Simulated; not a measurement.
# Ti10Sn6, PBE: a self-consistent calculation at fixed positions

Program: an electronic-structure code (development build), plane waves with its own PAW datasets. The cell is a known structure type with other elements put in, at an estimated volume. It was generated, and needn't be a real material.

## Input

Lengths are in Å, energies in eV and positions fractional. Keys for the starting density, mixing and convergence are left out.

```yaml
crystal:
  lattice:
    - [7.965833, 0.0, 0.0]
    - [-3.982916, 6.898616, 0.0]
    - [0.0, 0.0, 5.539627]
  atoms:
    - { symbol: Ti, position: [0.24, 0.0, 0.25] }
    - { symbol: Ti, position: [0.24, 0.24, 0.75] }
    - { symbol: Ti, position: [0.0, 0.24, 0.25] }
    - { symbol: Ti, position: [0.76, 0.0, 0.75] }
    - { symbol: Ti, position: [0.76, 0.76, 0.25] }
    - { symbol: Ti, position: [0.0, 0.76, 0.75] }
    - { symbol: Sn, position: [0.605, 0.0, 0.25] }
    - { symbol: Sn, position: [0.605, 0.605, 0.75] }
    - { symbol: Sn, position: [0.0, 0.605, 0.25] }
    - { symbol: Sn, position: [0.395, 0.0, 0.75] }
    - { symbol: Sn, position: [0.395, 0.395, 0.25] }
    - { symbol: Sn, position: [0.0, 0.395, 0.75] }
    - { symbol: Ti, position: [0.3333, 0.6667, 0.0] }
    - { symbol: Ti, position: [0.6666, 0.3333, 0.5] }
    - { symbol: Ti, position: [0.6667, 0.3333, 0.0] }
    - { symbol: Ti, position: [0.3334, 0.6667, 0.5] }
kpoints:
  mp_grid: { grid: [3, 3, 3], shift: [0.0, 0.0, 0.5] }
magnetization:
  spin_polarized: false
scf:
  occupations: { method: fermi_dirac }
  lower_state_search: "off"
hamiltonian:
  pseudopotentials: { kind: paw }
  xc: pbe
basis:
  ecutwfc: 420
```

## Result

- Free energy: -61147.6960 eV per cell, -3821.7310 eV per atom (its zero depends on the PAW datasets)
- Energy extrapolated to zero smearing: -61147.4749 eV per cell
- Valence electrons: 204
- k-points at the start of the run: 10
- Spin: not polarised

Electrons near each atom are the smooth valence density's integral over a sphere (radii in Å: Ti 1.40, Sn 1.40). The spheres may overlap, only waves up to 11 Å⁻¹ are summed, and the values aren't ionic charges.

| Atom | Electrons |
|---|---|
| Ti 1 | 10.72 |
| Ti 2 | 10.72 |
| Ti 3 | 10.72 |
| Ti 4 | 10.72 |
| Ti 5 | 10.72 |
| Ti 6 | 10.72 |
| Sn 7 | 12.60 |
| Sn 8 | 12.60 |
| Sn 9 | 12.60 |
| Sn 10 | 12.60 |
| Sn 11 | 12.60 |
| Sn 12 | 12.60 |
| Ti 13 | 11.01 |
| Ti 14 | 11.01 |
| Ti 15 | 11.01 |
| Ti 16 | 11.01 |

Long-wave Fourier components of the smooth valence density, as its integral over the cell times exp(-iG·r), in electrons:

| h k l | d, Å | Re | Im |
|---|---|---|---|
| 0 1 0 | 6.899 | -11.7 | 0.00 |
| 1 0 0 | 6.899 | -11.8 | 0.00 |
| 1 -1 0 | 6.899 | -11.8 | 0.00 |
| 1 1 0 | 3.983 | -6.53 | 0.00 |
| 1 -2 0 | 3.983 | -6.53 | 0.00 |
| 2 -1 0 | 3.983 | -6.53 | 0.00 |
| 0 2 0 | 3.449 | -4.90 | 0.00 |
| 2 0 0 | 3.449 | -4.88 | 0.00 |
| 2 -2 0 | 3.449 | -4.88 | 0.00 |
| 1 1 1 | 3.234 | 9.46 | 0.00 |
| 1 1 -1 | 3.234 | -9.46 | 0.00 |
| 1 -2 1 | 3.234 | 9.46 | 0.00 |
| 1 -2 -1 | 3.234 | -9.46 | 0.00 |
| 2 -1 1 | 3.234 | -9.46 | 0.00 |

This state isn't known to be the ground state.
